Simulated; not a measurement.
# Ni2Se2, r2SCAN: a self-consistent calculation at fixed positions

Program: an electronic-structure code (development build), plane waves with its own PAW datasets. The cell is a known structure type with other elements put in, at an estimated volume. It was generated, and needn't be a real material.

## Input

Lengths are in Å, energies in eV and positions fractional. Keys for the starting density, mixing and convergence are left out.

```yaml
crystal:
  lattice:
    - [2.84820892, 2.84820892, 0.0]
    - [-2.84820892, 2.84820892, 0.0]
    - [0.0, 0.0, 5.69641784]
  atoms:
    - { symbol: Ni, position: [0.0, 0.0, 0.0], spin: 2.0 }
    - { symbol: Ni, position: [0.5, 0.5, 0.5], spin: -2.0 }
    - { symbol: Se, position: [0.5, 0.0, 0.25] }
    - { symbol: Se, position: [0.0, 0.5, 0.75] }
kpoints:
  mp_grid: { grid: [5, 5, 3], shift: [0.5, 0.5, 0.0] }
magnetization:
  spin_polarized: true
scf:
  occupations: { method: fermi_dirac }
hamiltonian:
  pseudopotentials: { kind: paw }
  xc: r2scan
basis:
  ecutwfc: 500
```

## Result

- Free energy: -22647.2225 eV per cell, -5661.8056 eV per atom (its zero depends on the PAW datasets)
- Energy extrapolated to zero smearing: -22647.1618 eV per cell
- Valence electrons: 68
- k-points at the start of the run: 38 (the crystal's symmetry wasn't imposed)
- Spin: collinear
- Total spin moment of the cell: about 0.0 μB

Electrons near each atom are the smooth valence density's integral over a sphere (radii in Å: Ni 1.38, Se 1.40). The spheres may overlap, only waves up to 11 Å⁻¹ are summed, and the values aren't ionic charges. The spin moments are the program's own, from other spheres that don't overlap.

| Atom | Electrons | Spin moment, μB |
|---|---|---|
| Ni 1 | 17.27 | 1.26 |
| Ni 2 | 17.27 | -1.26 |
| Se 3 | 15.09 | -0.02 |
| Se 4 | 15.09 | 0.02 |

Long-wave Fourier components of the smooth valence density, as the integral over the cell of the density times exp(-iG·r), in electrons:

| h k l | d, Å | Re | Im |
|---|---|---|---|
| 0 1 1 | 3.289 | 28.1 | -23.0 |
| 0 1 -1 | 3.289 | 28.1 | 23.0 |
| 1 0 1 | 3.289 | 28.1 | 23.0 |
| 1 0 -1 | 3.289 | 28.1 | -23.0 |
| 0 0 2 | 2.848 | 5.34 | 0.03 |
| 1 1 0 | 2.848 | 5.38 | 0.05 |
| 1 -1 0 | 2.848 | 5.38 | 0.05 |
| 0 2 0 | 2.014 | 36.7 | 0.00 |
| 1 1 2 | 2.014 | 36.7 | 0.02 |
| 1 1 -2 | 2.014 | 36.8 | 0.00 |
| 1 -1 2 | 2.014 | 36.7 | 0.02 |
| 1 -1 -2 | 2.014 | 36.8 | 0.00 |
| 2 0 0 | 2.014 | 36.7 | 0.02 |
| 1 2 1 | 1.718 | 18.2 | 13.1 |

This state isn't known to be the ground state.
